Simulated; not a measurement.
# PbS, PBE: a self-consistent calculation at fixed positions

Program: an electronic-structure code (development build), plane waves with its own PAW datasets. The cell is a known structure type with other elements put in, at an estimated volume. It was generated, and needn't be a real material.

## Input

Lengths are in Å, energies in eV and positions fractional. Keys for the starting density, mixing and convergence are left out.

```yaml
crystal:
  lattice:
    - [0.0, 2.953326, 2.953326]
    - [2.953326, 0.0, 2.953326]
    - [2.953326, 2.953326, 0.0]
  atoms:
    - { symbol: Pb, position: [0.0, 0.0, 0.0] }
    - { symbol: S, position: [0.5, 0.5, 0.5] }
kpoints:
  mp_grid: { grid: [5, 5, 5], shift: [0.0, 0.0, 0.0] }
magnetization:
  spin_polarized: false
scf:
  occupations: { method: fermi_dirac, width: 0.012 }
  lower_state_search: "off"
hamiltonian:
  pseudopotentials: { kind: paw }
  xc: pbe
basis:
  ecutwfc: 420
```

## Result

- Free energy: -12809.5605 eV per cell, -6404.7803 eV per atom (its zero depends on the PAW datasets)
- Energy extrapolated to zero smearing: -12809.5605 eV per cell
- Valence electrons: 20
- k-points at the start of the run: 10
- Spin: not polarised

Electrons near each atom are the smooth valence density's integral over a sphere (radii in Å: Pb 1.40, S 1.32). The spheres may overlap, only waves up to 11 Å⁻¹ are summed, and the values aren't ionic charges.

| Atom | Electrons |
|---|---|
| Pb 1 | 11.86 |
| S 2 | 5.26 |

Long-wave Fourier components of the smooth valence density, as its integral over the cell times exp(-iG·r), in electrons:

| h k l | d, Å | Re | Im |
|---|---|---|---|
| 0 0 1 | 3.410 | 5.16 | 0.00 |
| 0 1 0 | 3.410 | 5.16 | 0.00 |
| 1 0 0 | 3.410 | 5.16 | 0.00 |
| 1 1 1 | 3.410 | 5.16 | 0.00 |
| 0 1 1 | 2.953 | 9.93 | 0.00 |
| 1 0 1 | 2.953 | 9.93 | 0.00 |
| 1 1 0 | 2.953 | 9.93 | 0.00 |
| 0 1 -1 | 2.088 | 5.56 | 0.00 |
| 1 0 -1 | 2.088 | 5.56 | 0.00 |
| 1 1 2 | 2.088 | 5.56 | 0.00 |
| 1 2 1 | 2.088 | 5.56 | 0.00 |
| 1 -1 0 | 2.088 | 5.56 | 0.00 |
| 2 1 1 | 2.088 | 5.56 | 0.00 |
| 0 1 2 | 1.781 | 3.07 | 0.00 |

This state isn't known to be the ground state.
